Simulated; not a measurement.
# Dy2Cs2Se6Zn2, a composed functional: a self-consistent calculation at fixed positions

Program: an electronic-structure code (development build), plane waves with its own PAW datasets. The cell is disordered. It was generated, and needn't be a real material.

## Input

Lengths are in Å, energies in eV and positions fractional. Keys for the starting density, mixing and convergence are left out.

```yaml
crystal:
  lattice:
    - [5.619955, 1.890493, 0.295489]
    - [0.070902, 7.318077, 1.3335]
    - [-0.427426, 0.762295, 9.246654]
  atoms:
    - { symbol: Dy, position: [0.203134, 0.222529, 0.671102] }
    - { symbol: Dy, position: [0.945645, 0.826092, 0.570911] }
    - { symbol: Cs, position: [0.463179, 0.98754, 0.075247] }
    - { symbol: Cs, position: [0.171781, 0.590034, 0.977177] }
    - { symbol: Se, position: [0.552196, 0.31899, 0.406262] }
    - { symbol: Se, position: [0.020943, 0.822946, 0.2464] }
    - { symbol: Se, position: [0.427693, 0.007992, 0.432476] }
    - { symbol: Se, position: [0.720819, 0.16868, 0.762799] }
    - { symbol: Se, position: [0.996202, 0.155224, 0.304469] }
    - { symbol: Se, position: [0.706175, 0.49718, 0.162608] }
    - { symbol: Zn, position: [0.703978, 0.516599, 0.554899] }
    - { symbol: Zn, position: [0.47674, 0.777133, 0.70195] }
kpoints:
  mp_grid: { grid: [3, 3, 2], shift: [0.5, 0.5, 0.5] }
magnetization:
  spin_polarized: false
scf:
  occupations: { method: fermi_dirac }
hamiltonian:
  pseudopotentials: { kind: paw }
  xc: { exchange: r2scan, correlation: pbe }
basis:
  ecutwfc: 500
```

## Result

- Free energy: -72115.0963 eV per cell, -6009.5914 eV per atom (its zero depends on the PAW datasets)
- Energy extrapolated to zero smearing: -72114.7088 eV per cell
- Valence electrons: 178
- k-points at the start of the run: 9
- Spin: not polarised

Electrons near each atom are the smooth valence density's integral over a sphere (radii in Å: Dy 1.40, Cs 1.40, Se 1.40, Zn 1.40). The spheres may overlap, only waves up to 11 Å⁻¹ are summed, and the values aren't ionic charges.

| Atom | Electrons |
|---|---|
| Dy 1 | 17.74 |
| Dy 2 | 17.72 |
| Cs 3 | 6.72 |
| Cs 4 | 6.70 |
| Se 5 | 14.98 |
| Se 6 | 14.94 |
| Se 7 | 15.10 |
| Se 8 | 15.02 |
| Se 9 | 14.94 |
| Se 10 | 14.99 |
| Zn 11 | 11.06 |
| Zn 12 | 11.16 |

Long-wave Fourier components of the smooth valence density, as its integral over the cell times exp(-iG·r), in electrons:

| h k l | d, Å | Re | Im |
|---|---|---|---|
| 0 0 1 | 8.956 | -47.4 | -5.44 |
| 0 1 0 | 6.772 | 19.0 | -11.3 |
| 0 1 1 | 6.250 | -12.1 | 11.9 |
| 1 0 0 | 5.592 | -0.37 | 15.8 |
| 1 1 0 | 5.262 | 11.4 | -7.18 |
| 1 0 -1 | 4.874 | -2.57 | 8.02 |
| 1 1 1 | 4.864 | -1.34 | -16.5 |
| 0 1 -1 | 4.825 | -19.0 | 4.42 |
| 1 0 1 | 4.623 | 8.40 | -13.1 |
| 0 0 2 | 4.478 | -20.1 | -20.0 |
| 0 1 2 | 4.290 | 11.5 | 29.4 |
| 1 1 -1 | 4.267 | 7.29 | 15.9 |
| 1 -1 0 | 3.741 | 9.89 | -33.9 |
| 1 -1 -1 | 3.704 | 9.82 | 25.0 |

This state isn't known to be the ground state.
